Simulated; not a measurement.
# GaKRb2F6, r2SCAN: a self-consistent calculation at fixed positions

Program: an electronic-structure code (development build), plane waves with its own PAW datasets. The cell is a known structure type with other elements put in, at an estimated volume. It was generated, and needn't be a real material.

## Input

Lengths are in Å, energies in eV and positions fractional. Keys for the starting density, mixing and convergence are left out.

```yaml
crystal:
  lattice:
    - [0.0, 4.547431, 4.547431]
    - [4.547431, 0.0, 4.547431]
    - [4.547431, 4.547431, 0.0]
  atoms:
    - { symbol: Ga, position: [0.0, 0.0, 0.0] }
    - { symbol: K, position: [0.5, 0.5, 0.5] }
    - { symbol: Rb, position: [0.25, 0.25, 0.25] }
    - { symbol: Rb, position: [0.75, 0.75, 0.75] }
    - { symbol: F, position: [0.228, 0.228, 0.772] }
    - { symbol: F, position: [0.772, 0.772, 0.228] }
    - { symbol: F, position: [0.772, 0.228, 0.228] }
    - { symbol: F, position: [0.228, 0.772, 0.772] }
    - { symbol: F, position: [0.228, 0.772, 0.228] }
    - { symbol: F, position: [0.772, 0.228, 0.772] }
kpoints:
  mp_grid: { grid: [4, 4, 4], shift: [0.0, 0.0, 0.0] }
magnetization:
  spin_polarized: false
scf:
  occupations: { method: cold, width: 0.1058 }
  lower_state_search: "off"
hamiltonian:
  pseudopotentials: { kind: paw }
  xc: r2scan
basis:
  ecutwfc: 500
```

## Result

- Free energy: -16759.2684 eV per cell, -1675.9268 eV per atom (its zero depends on the PAW datasets)
- Energy extrapolated to zero smearing: -16759.2684 eV per cell
- Valence electrons: 82
- k-points at the start of the run: 8
- Spin: not polarised

Electrons near each atom are the smooth valence density's integral over a sphere (radii in Å: Ga 1.40, K 1.40, Rb 1.40, F 0.96). The spheres may overlap, only waves up to 11 Å⁻¹ are summed, and the values aren't ionic charges.

| Atom | Electrons |
|---|---|
| Ga 1 | 11.94 |
| K 2 | 7.91 |
| Rb 3 | 7.43 |
| Rb 4 | 7.43 |
| F 5 | 6.70 |
| F 6 | 6.70 |
| F 7 | 6.70 |
| F 8 | 6.70 |
| F 9 | 6.70 |
| F 10 | 6.70 |

Long-wave Fourier components of the smooth valence density, as its integral over the cell times exp(-iG·r), in electrons:

| h k l | d, Å | Re | Im |
|---|---|---|---|
| 0 0 1 | 5.251 | 9.26 | 0.00 |
| 0 1 0 | 5.251 | 9.26 | 0.00 |
| 1 0 0 | 5.251 | 9.26 | 0.00 |
| 1 1 1 | 5.251 | 9.26 | 0.00 |
| 0 1 1 | 4.547 | 18.3 | 0.00 |
| 1 0 1 | 4.547 | 18.3 | 0.00 |
| 1 1 0 | 4.547 | 18.3 | 0.00 |
| 0 1 -1 | 3.216 | 13.0 | 0.00 |
| 1 0 -1 | 3.216 | 13.0 | 0.00 |
| 1 1 2 | 3.216 | 13.0 | 0.00 |
| 1 -1 0 | 3.216 | 13.0 | 0.00 |
| 1 2 1 | 3.216 | 13.0 | 0.00 |
| 2 1 1 | 3.216 | 13.0 | 0.00 |
| 0 1 2 | 2.742 | 2.48 | 0.00 |

This state isn't known to be the ground state.
